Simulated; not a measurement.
# Sc2O4Cu2, r2SCAN: a self-consistent calculation at fixed positions

Program: an electronic-structure code (development build), plane waves with its own PAW datasets. The cell matches entry 1531592 of the Crystallography Open Database, at 1.002 times its volume per atom.

## Input

Lengths are in Å, energies in eV and positions fractional. Keys for the starting density, mixing and convergence are left out.

```yaml
crystal:
  lattice:
    - [3.23898574, 0.0, 0.0]
    - [-1.61949287, 2.80504271, 0.0]
    - [0.0, 0.0, 11.37613054]
  atoms:
    - { symbol: Sc, position: [0.0, 0.0, 0.0] }
    - { symbol: Sc, position: [0.0, 0.0, 0.5] }
    - { symbol: O, position: [0.3333, 0.6667, 0.0894] }
    - { symbol: O, position: [0.6666, 0.3333, 0.5894] }
    - { symbol: O, position: [0.3333, 0.6667, 0.4106] }
    - { symbol: O, position: [0.6667, 0.3334, 0.9106] }
    - { symbol: Cu, position: [0.3333, 0.6667, 0.25] }
    - { symbol: Cu, position: [0.6666, 0.3333, 0.75] }
kpoints:
  mp_grid: { grid: [6, 6, 2], shift: [0.0, 0.0, 0.5] }
magnetization:
  spin_polarized: false
scf:
  occupations: { method: fermi_dirac, width: 0.016 }
hamiltonian:
  pseudopotentials: { kind: paw }
  xc: r2scan
basis:
  ecutwfc: 500
```

## Result

- Free energy: -19828.3514 eV per cell, -2478.5439 eV per atom (its zero depends on the PAW datasets)
- Energy extrapolated to zero smearing: -19828.3514 eV per cell
- Valence electrons: 84
- k-points at the start of the run: 36
- Spin: not polarised

Electrons near each atom are the smooth valence density's integral over a sphere (radii in Å: Sc 1.40, O 0.95, Cu 1.40). The spheres may overlap, only waves up to 11 Å⁻¹ are summed, and the values aren't ionic charges.

| Atom | Electrons |
|---|---|
| Sc 1 | 9.87 |
| Sc 2 | 9.87 |
| O 3 | 5.80 |
| O 4 | 5.80 |
| O 5 | 5.80 |
| O 6 | 5.80 |
| Cu 7 | 19.03 |
| Cu 8 | 19.03 |

Long-wave Fourier components of the smooth valence density, as its integral over the cell times exp(-iG·r), in electrons:

| h k l | d, Å | Re | Im |
|---|---|---|---|
| 0 0 2 | 5.688 | -7.13 | 0.00 |
| 0 0 4 | 2.844 | 29.7 | 0.00 |
| 1 0 0 | 2.805 | -11.0 | -0.01 |
| 1 -1 0 | 2.805 | -11.0 | -0.01 |
| 0 1 0 | 2.805 | -11.0 | 0.00 |
| 1 0 1 | 2.724 | -31.8 | -0.01 |
| 1 0 -1 | 2.724 | 31.8 | 0.01 |
| 1 -1 1 | 2.724 | 31.8 | 0.01 |
| 1 -1 -1 | 2.724 | -31.8 | -0.01 |
| 0 1 1 | 2.724 | 31.8 | 0.00 |
| 0 1 -1 | 2.724 | -31.8 | 0.00 |
| 1 0 2 | 2.516 | 20.5 | 0.01 |
| 1 0 -2 | 2.516 | 20.5 | 0.00 |
| 1 -1 2 | 2.516 | 20.5 | 0.00 |

This state isn't known to be the ground state.
